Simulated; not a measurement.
# Zn8P7Ca4, a composed functional: a self-consistent calculation at fixed positions

Program: an electronic-structure code (development build), plane waves with its own PAW datasets. The cell is a crystal's, with a point defect. It was generated, and needn't be a real material.

## Input

Lengths are in Å, energies in eV and positions fractional. Keys for the starting density, mixing and convergence are left out.

```yaml
crystal:
  lattice:
    - [5.850686, 3.35607, 0.042991]
    - [-4.032552, 6.940936, -0.040649]
    - [0.053594, -0.008788, 6.755628]
  atoms:
    - { symbol: Zn, position: [0.165694, 0.249642, 0.625664] }
    - { symbol: Zn, position: [0.165223, 0.748843, 0.630995] }
    - { symbol: Zn, position: [0.664102, 0.999746, 0.629389] }
    - { symbol: Zn, position: [0.663201, 0.500003, 0.628531] }
    - { symbol: Zn, position: [0.335041, 0.50322, 0.366584] }
    - { symbol: Zn, position: [0.332952, 0.997656, 0.364895] }
    - { symbol: Zn, position: [0.833324, 0.253952, 0.366339] }
    - { symbol: Zn, position: [0.83187, 0.745645, 0.36756] }
    - { symbol: P, position: [0.163841, 0.249718, 0.258742] }
    - { symbol: P, position: [0.163392, 0.746405, 0.261952] }
    - { symbol: P, position: [0.674422, 0.994904, 0.266924] }
    - { symbol: P, position: [0.670195, 0.49603, 0.25651] }
    - { symbol: P, position: [0.339588, 0.999061, 0.740736] }
    - { symbol: P, position: [0.841474, 0.249412, 0.738879] }
    - { symbol: P, position: [0.835079, 0.746569, 0.737276] }
    - { symbol: Ca, position: [0.996438, 0.999385, 0.003526] }
    - { symbol: Ca, position: [0.998261, 0.498722, 0.995811] }
    - { symbol: Ca, position: [0.494152, 0.751075, 0.005034] }
    - { symbol: Ca, position: [0.500609, 0.246259, 0.002291] }
kpoints:
  mp_grid: { grid: [3, 3, 3], shift: [0.0, 0.0, 0.5] }
magnetization:
  spin_polarized: false
scf:
  occupations: { method: fermi_dirac }
  lower_state_search: "off"
hamiltonian:
  pseudopotentials: { kind: paw }
  xc: { exchange: r2scan, correlation: pbesol }
basis:
  ecutwfc: 500
```

## Result

- Free energy: -39291.1463 eV per cell, -2067.9551 eV per atom (its zero depends on the PAW datasets)
- Energy extrapolated to zero smearing: -39291.0752 eV per cell
- Valence electrons: 171
- k-points at the start of the run: 14
- Spin: not polarised

Electrons near each atom are the smooth valence density's integral over a sphere (radii in Å: Zn 1.40, P 1.39, Ca 1.40). The spheres may overlap, only waves up to 11 Å⁻¹ are summed, and the values aren't ionic charges.

| Atom | Electrons |
|---|---|
| Zn 1 | 11.32 |
| Zn 2 | 11.32 |
| Zn 3 | 11.46 |
| Zn 4 | 11.24 |
| Zn 5 | 11.33 |
| Zn 6 | 11.40 |
| Zn 7 | 11.48 |
| Zn 8 | 11.50 |
| P 9 | 4.78 |
| P 10 | 4.80 |
| P 11 | 4.80 |
| P 12 | 4.80 |
| P 13 | 4.76 |
| P 14 | 4.77 |
| P 15 | 4.77 |
| Ca 16 | 8.47 |
| Ca 17 | 8.45 |
| Ca 18 | 8.45 |
| Ca 19 | 8.44 |

Long-wave Fourier components of the smooth valence density, as its integral over the cell times exp(-iG·r), in electrons:

| h k l | d, Å | Re | Im |
|---|---|---|---|
| 0 1 0 | 8.027 | 3.86 | 0.43 |
| 0 0 1 | 6.755 | -27.5 | -5.37 |
| 1 0 0 | 6.744 | 2.16 | 3.74 |
| 0 1 -1 | 5.194 | 0.33 | -3.80 |
| 1 -1 0 | 5.178 | -2.76 | -2.99 |
| 1 1 0 | 5.150 | -1.82 | -3.81 |
| 0 1 1 | 5.143 | 0.53 | 3.34 |
| 1 0 1 | 4.803 | -2.63 | 1.54 |
| 1 0 -1 | 4.743 | 2.75 | -2.04 |
| 1 -1 1 | 4.142 | 2.07 | -1.77 |
| 1 1 1 | 4.102 | 2.09 | -1.55 |
| 1 1 -1 | 4.089 | -1.47 | 2.28 |
| 1 -1 -1 | 4.078 | -2.90 | 1.75 |
| 0 2 0 | 4.013 | -2.93 | -0.30 |

This state isn't known to be the ground state.
